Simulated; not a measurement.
# Mn2Ba2Ge2, a composed functional: a self-consistent calculation at fixed positions

Program: an electronic-structure code (development build), plane waves with its own PAW datasets. The cell is strained, with displaced atoms. It was generated, and needn't be a real material.

## Input

Lengths are in Å, energies in eV and positions fractional. Keys for the starting density, mixing and convergence are left out.

```yaml
crystal:
  lattice:
    - [4.636442, -0.097678, -0.061416]
    - [-0.097678, 4.355265, 0.115363]
    - [-0.108092, 0.203039, 7.995917]
  atoms:
    - { symbol: Mn, position: [0.96867, 0.967923, 0.998066], spin: 4.5 }
    - { symbol: Mn, position: [0.515156, 0.490032, 0.982789], spin: 4.5 }
    - { symbol: Ba, position: [0.489829, 0.028854, 0.666403] }
    - { symbol: Ba, position: [0.988104, 0.501203, 0.311379] }
    - { symbol: Ge, position: [0.52628, 0.056527, 0.183013] }
    - { symbol: Ge, position: [0.025379, 0.54237, 0.798777] }
kpoints:
  mp_grid: { grid: [2, 3, 1], shift: [0, 0, 0] }
magnetization:
  spin_polarized: true
scf:
  occupations: { method: fermi_dirac }
hamiltonian:
  pseudopotentials: { kind: paw }
  xc: { preset: r2scan0, exx: 0.075 }
basis:
  ecutwfc: 500
```

## Result

The hybrid ran on the mesh above. Its free energy and density were then corrected to a 4×4×3 mesh, by adding the change that an r2SCAN run showed between the two meshes.

- Free energy: -28343.9113 eV per cell, -4723.9852 eV per atom (its zero depends on the PAW datasets)
- Valence electrons: 78
- k-points at the start of the run: 4
- Spin: collinear
- Total spin moment of the cell: about 0.0 μB

Electrons near each atom are the smooth valence density's integral over a sphere (radii in Å: Mn 1.40, Ba 1.40, Ge 1.40). The spheres may overlap, only waves up to 11 Å⁻¹ are summed, and the values aren't ionic charges. The spin moments are the program's own, from other spheres that don't overlap.

| Atom | Electrons | Spin moment, μB |
|---|---|---|
| Mn 1 | 14.04 | -4.10 |
| Mn 2 | 14.07 | 3.99 |
| Ba 3 | 7.39 | 0.02 |
| Ba 4 | 7.41 | -0.01 |
| Ge 5 | 13.10 | -0.02 |
| Ge 6 | 13.06 | 0.00 |

Long-wave Fourier components of the smooth valence density, as its integral over the cell times exp(-iG·r), in electrons:

| h k l | d, Å | Re | Im |
|---|---|---|---|
| 0 0 1 | 7.986 | 30.3 | 1.72 |
| 1 0 0 | 4.632 | -0.17 | 3.81 |
| 0 1 0 | 4.348 | -0.62 | -0.24 |
| 1 0 -1 | 4.051 | -4.59 | -6.67 |
| 0 0 2 | 3.993 | 0.22 | 0.01 |
| 1 0 1 | 3.964 | 3.24 | 14.1 |
| 0 1 1 | 3.903 | -5.20 | -10.7 |
| 0 1 -1 | 3.739 | 5.71 | 13.4 |
| 1 -1 0 | 3.240 | -6.41 | -6.03 |
| 1 1 0 | 3.105 | -4.68 | 13.0 |
| 1 0 -2 | 3.062 | -3.68 | -13.2 |
| 1 -1 -1 | 3.062 | 17.0 | -3.27 |
| 0 1 2 | 3.019 | -2.11 | -17.6 |
| 1 0 2 | 2.987 | -0.64 | 19.0 |

This state isn't known to be the ground state.
